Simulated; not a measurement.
# Nd4Sn2Zn10, PBE: a self-consistent calculation at fixed positions

Program: an electronic-structure code (development build), plane waves with its own PAW datasets. The cell is strained, with displaced atoms. It was generated, and needn't be a real material.

## Input

Lengths are in Å, energies in eV and positions fractional. Keys for the starting density, mixing and convergence are left out.

```yaml
crystal:
  lattice:
    - [4.49635, 0.008892, 0.068992]
    - [2.231678, -8.190542, 0.085702]
    - [-0.140578, 0.056237, -9.100538]
  atoms:
    - { symbol: Nd, position: [0.769973, 0.421369, 0.756386] }
    - { symbol: Nd, position: [0.225667, 0.597792, 0.239806] }
    - { symbol: Nd, position: [0.036687, 0.998794, 0.006641] }
    - { symbol: Nd, position: [0.999612, 0.006617, 0.508668] }
    - { symbol: Sn, position: [0.434225, 0.109604, 0.741828] }
    - { symbol: Sn, position: [0.56538, 0.890939, 0.261802] }
    - { symbol: Zn, position: [0.184017, 0.627429, 0.888717] }
    - { symbol: Zn, position: [0.857216, 0.36958, 0.384494] }
    - { symbol: Zn, position: [0.796676, 0.373039, 0.105525] }
    - { symbol: Zn, position: [0.203573, 0.626778, 0.606573] }
    - { symbol: Zn, position: [0.365528, 0.303981, 0.980874] }
    - { symbol: Zn, position: [0.657236, 0.682471, 0.475072] }
    - { symbol: Zn, position: [0.632847, 0.698739, 0.030039] }
    - { symbol: Zn, position: [0.343171, 0.312934, 0.509086] }
    - { symbol: Zn, position: [0.598792, 0.78408, 0.764625] }
    - { symbol: Zn, position: [0.416832, 0.200949, 0.248115] }
kpoints:
  mp_grid: { grid: [4, 3, 2], shift: [0.0, 0.5, 0.0] }
magnetization:
  spin_polarized: false
scf:
  occupations: { method: gaussian, width: 0.0427 }
  lower_state_search: "off"
hamiltonian:
  pseudopotentials: { kind: paw }
  xc: pbe
basis:
  ecutwfc: 420
```

## Result

- Free energy: -74560.8229 eV per cell, -4660.0514 eV per atom (its zero depends on the PAW datasets)
- Energy extrapolated to zero smearing: -74560.7564 eV per cell
- Valence electrons: 204
- k-points at the start of the run: 14
- Spin: not polarised

Electrons near each atom are the smooth valence density's integral over a sphere (radii in Å: Nd 1.40, Sn 1.40, Zn 1.40). The spheres may overlap, only waves up to 11 Å⁻¹ are summed, and the values aren't ionic charges.

| Atom | Electrons |
|---|---|
| Nd 1 | 11.54 |
| Nd 2 | 11.56 |
| Nd 3 | 11.47 |
| Nd 4 | 11.50 |
| Sn 5 | 12.42 |
| Sn 6 | 12.48 |
| Zn 7 | 11.34 |
| Zn 8 | 11.35 |
| Zn 9 | 11.36 |
| Zn 10 | 11.33 |
| Zn 11 | 11.38 |
| Zn 12 | 11.36 |
| Zn 13 | 11.41 |
| Zn 14 | 11.38 |
| Zn 15 | 11.25 |
| Zn 16 | 11.29 |

Long-wave Fourier components of the smooth valence density, as its integral over the cell times exp(-iG·r), in electrons:

| h k l | d, Å | Re | Im |
|---|---|---|---|
| 0 0 1 | 9.097 | 0.99 | -1.93 |
| 0 1 0 | 8.194 | -18.5 | 0.86 |
| 0 1 -1 | 6.127 | 7.77 | 2.23 |
| 0 1 1 | 6.051 | -8.89 | 0.39 |
| 0 0 2 | 4.548 | 5.09 | 0.77 |
| 1 0 0 | 4.339 | -23.3 | -2.69 |
| 1 1 0 | 4.330 | -14.7 | -3.51 |
| 0 2 0 | 4.097 | -17.2 | -3.37 |
| 0 1 -2 | 3.998 | -6.15 | -0.53 |
| 1 1 -1 | 3.961 | 7.06 | -2.62 |
| 1 0 -1 | 3.958 | -9.76 | 0.29 |
| 0 1 2 | 3.956 | -7.39 | -2.96 |
| 1 0 1 | 3.877 | 3.01 | 0.12 |
| 1 1 1 | 3.861 | -0.12 | 0.63 |

This state isn't known to be the ground state.
